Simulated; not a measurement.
# NH2, r2SCAN: a self-consistent calculation at fixed positions

Program: an electronic-structure code (development build), plane waves with its own PAW datasets. The system is an isolated atom, molecule or cluster in a periodic box.

## Input

Lengths are in Å, energies in eV and positions fractional. Keys for the starting density, mixing and convergence are left out.

```yaml
crystal:
  lattice:
    - [9.723078, 0.0, 0.0]
    - [0.0, 9.943884, 0.0]
    - [0.0, 0.0, 9.540269]
  atoms:
    - { symbol: "N", position: [0.51516749, 0.487904139, 0.46247312], spin: 1.0 }
    - { symbol: H, position: [0.446614539, 0.431743648, 0.522563212] }
    - { symbol: H, position: [0.553385461, 0.568256352, 0.53752688] }
kpoints:
  mp_grid: { grid: [1, 1, 1], shift: [0.0, 0.0, 0.0] }
magnetization:
  spin_polarized: true
scf:
  occupations: { method: fermi_dirac, width: 0.0219 }
hamiltonian:
  pseudopotentials: { kind: paw }
  xc: r2scan
basis:
  ecutwfc: 500
```

## Result

- Free energy: -415.0306 eV per cell, -138.3435 eV per atom (its zero depends on the PAW datasets)
- Energy extrapolated to zero smearing: -415.0306 eV per cell
- Valence electrons: 7
- k-points at the start of the run: 1
- Spin: collinear
- Total spin moment of the cell: about 1.0 μB

Electrons near each atom are the smooth valence density's integral over a sphere (radii in Å: N 1.02, H 0.66). The spheres may overlap, only waves up to 11 Å⁻¹ are summed, and the values aren't ionic charges. The spin moments are the program's own, from other spheres that don't overlap.

| Atom | Electrons | Spin moment, μB |
|---|---|---|
| N 1 | 4.84 | 0.26 |
| H 2 | 0.93 | -0.01 |
| H 3 | 0.78 | -0.01 |

Long-wave Fourier components of the smooth valence density, as its integral over the cell times exp(-iG·r), in electrons:

| h k l | d, Å | Re | Im |
|---|---|---|---|
| 0 1 0 | 9.944 | -6.56 | -0.39 |
| 1 0 0 | 9.723 | -6.59 | 0.51 |
| 0 0 1 | 9.540 | -6.47 | -0.96 |
| 1 1 0 | 6.952 | 6.03 | -0.11 |
| 1 -1 0 | 6.952 | 6.33 | -0.86 |
| 0 1 1 | 6.884 | 5.94 | 1.29 |
| 0 1 -1 | 6.884 | 6.20 | -0.57 |
| 1 0 1 | 6.810 | 6.20 | 0.46 |
| 1 0 -1 | 6.810 | 5.98 | -1.38 |
| 1 1 1 | 5.619 | -5.56 | -0.84 |
| 1 1 -1 | 5.619 | -5.59 | 1.03 |
| 1 -1 1 | 5.619 | -6.09 | -0.06 |
| 1 -1 -1 | 5.619 | -5.64 | 1.64 |
| 0 2 0 | 4.972 | 5.42 | 0.69 |

This state isn't known to be the ground state.
